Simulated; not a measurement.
# Se2As2Ca, r2SCAN: a self-consistent calculation at fixed positions

Program: an electronic-structure code (development build), plane waves with its own PAW datasets. The cell is a known structure type with other elements put in, then strained and with its atoms displaced. It was generated, and needn't be a real material.

## Input

Lengths are in Å, energies in eV and positions fractional. Keys for the starting density, mixing and convergence are left out.

```yaml
crystal:
  lattice:
    - [2.263222, 3.989958, 0.026546]
    - [-2.180904, 3.942431, -0.015353]
    - [0.068468, 0.01056, 7.461557]
  atoms:
    - { symbol: Se, position: [0.308963, 0.374356, 0.624984] }
    - { symbol: Se, position: [0.71206, 0.621582, 0.363103] }
    - { symbol: As, position: [0.328511, 0.318572, 0.230562] }
    - { symbol: As, position: [0.639633, 0.702108, 0.777698] }
    - { symbol: Ca, position: [0.043201, 0.991949, 0.997759] }
kpoints:
  mp_grid: { grid: [5, 5, 3], shift: [0.0, 0.0, 0.5] }
magnetization:
  spin_polarized: false
scf:
  occupations: { method: fermi_dirac, width: 0.0667 }
  lower_state_search: "off"
hamiltonian:
  pseudopotentials: { kind: paw }
  xc: r2scan
basis:
  ecutwfc: 500
```

## Result

- Free energy: -22506.7197 eV per cell, -4501.3439 eV per atom (its zero depends on the PAW datasets)
- Energy extrapolated to zero smearing: -22506.6964 eV per cell
- Valence electrons: 72
- k-points at the start of the run: 38
- Spin: not polarised

Electrons near each atom are the smooth valence density's integral over a sphere (radii in Å: Se 1.40, As 1.40, Ca 1.40). The spheres may overlap, only waves up to 11 Å⁻¹ are summed, and the values aren't ionic charges.

| Atom | Electrons |
|---|---|
| Se 1 | 14.73 |
| Se 2 | 14.80 |
| As 3 | 13.84 |
| As 4 | 13.81 |
| Ca 5 | 8.40 |

Long-wave Fourier components of the smooth valence density, as its integral over the cell times exp(-iG·r), in electrons:

| h k l | d, Å | Re | Im |
|---|---|---|---|
| 0 0 1 | 7.461 | -7.38 | -0.73 |
| 1 1 0 | 3.966 | -18.3 | -1.40 |
| 1 0 0 | 3.911 | -14.0 | -2.61 |
| 0 1 0 | 3.842 | -19.3 | 0.68 |
| 0 0 2 | 3.730 | -17.0 | 1.18 |
| 1 1 1 | 3.505 | 13.8 | -1.03 |
| 1 1 -1 | 3.498 | 9.11 | -4.77 |
| 1 0 1 | 3.490 | 7.58 | -3.75 |
| 1 0 -1 | 3.439 | 10.1 | 1.41 |
| 0 1 -1 | 3.436 | 24.3 | -0.48 |
| 0 1 1 | 3.395 | 8.31 | 3.52 |
| 1 0 2 | 2.724 | -8.40 | -1.16 |
| 1 1 2 | 2.720 | 38.4 | -0.79 |
| 1 1 -2 | 2.714 | -6.40 | 1.44 |

This state isn't known to be the ground state.
